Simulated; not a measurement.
# BeNa3O8C, r2SCAN: a self-consistent calculation at fixed positions

Program: an electronic-structure code (development build), plane waves with its own PAW datasets. The cell is a known structure type with other elements put in, at an estimated volume. It was generated, and needn't be a real material.

## Input

Lengths are in Å, energies in eV and positions fractional. Keys for the starting density, mixing and convergence are left out.

```yaml
crystal:
  lattice:
    - [4.050007, 4.183657, 0.0]
    - [4.050007, -4.183657, 0.0]
    - [2.737355, 0.0, -4.232923]
  atoms:
    - { symbol: Be, position: [0.41528, 0.41528, 0.79619] }
    - { symbol: Na, position: [0.0055, 0.0055, 0.7153] }
    - { symbol: Na, position: [0.77035, 0.33365, 0.15714] }
    - { symbol: Na, position: [0.33365, 0.77035, 0.15714] }
    - { symbol: O, position: [0.3083, 0.3083, 0.1407] }
    - { symbol: O, position: [0.6639, 0.6639, 0.7278] }
    - { symbol: O, position: [0.6616, 0.6616, 0.3377] }
    - { symbol: O, position: [0.9232, 0.9232, 0.304] }
    - { symbol: O, position: [0.4437, 0.1649, 0.7023] }
    - { symbol: O, position: [0.1649, 0.4437, 0.7023] }
    - { symbol: O, position: [0.6468, 0.232, 0.7336] }
    - { symbol: O, position: [0.232, 0.6468, 0.7336] }
    - { symbol: C, position: [0.7554, 0.7554, 0.446] }
kpoints:
  mp_grid: { grid: [4, 4, 4], shift: [0.5, 0.5, 0.5] }
magnetization:
  spin_polarized: false
scf:
  occupations: { method: fermi_dirac }
  lower_state_search: "off"
hamiltonian:
  pseudopotentials: { kind: paw }
  xc: r2scan
basis:
  ecutwfc: 500
```

## Result

- Free energy: -9350.6907 eV per cell, -719.2839 eV per atom (its zero depends on the PAW datasets)
- Energy extrapolated to zero smearing: -9350.4965 eV per cell
- Valence electrons: 81
- k-points at the start of the run: 20
- Spin: not polarised

Electrons near each atom are the smooth valence density's integral over a sphere (radii in Å: Be 1.31, Na 1.40, O 0.95, C 1.06). The spheres may overlap, only waves up to 11 Å⁻¹ are summed, and the values aren't ionic charges.

| Atom | Electrons |
|---|---|
| Be 1 | 5.30 |
| Na 2 | 8.23 |
| Na 3 | 8.27 |
| Na 4 | 8.27 |
| O 5 | 5.60 |
| O 6 | 6.18 |
| O 7 | 6.25 |
| O 8 | 6.23 |
| O 9 | 5.88 |
| O 10 | 5.88 |
| O 11 | 5.86 |
| O 12 | 5.86 |
| C 13 | 7.76 |

Long-wave Fourier components of the smooth valence density, as its integral over the cell times exp(-iG·r), in electrons:

| h k l | d, Å | Re | Im |
|---|---|---|---|
| 0 1 0 | 5.278 | -3.89 | 2.36 |
| 1 0 0 | 5.278 | -3.89 | 2.36 |
| 0 1 1 | 4.304 | 3.55 | -6.15 |
| 1 0 1 | 4.304 | 3.55 | -6.15 |
| 0 0 1 | 4.233 | -1.56 | 6.30 |
| 1 -1 0 | 4.184 | 8.02 | 0.00 |
| 1 1 1 | 3.868 | -6.06 | -5.25 |
| 1 1 0 | 3.401 | 10.3 | 2.55 |
| 1 -1 -1 | 2.976 | -10.3 | -0.48 |
| 1 -1 1 | 2.976 | -10.3 | 0.48 |
| 0 2 1 | 2.840 | 11.8 | 18.8 |
| 2 0 1 | 2.840 | 11.8 | 18.8 |
| 0 1 -1 | 2.780 | -8.38 | -6.92 |
| 1 0 -1 | 2.780 | -8.38 | -6.92 |

This state isn't known to be the ground state.
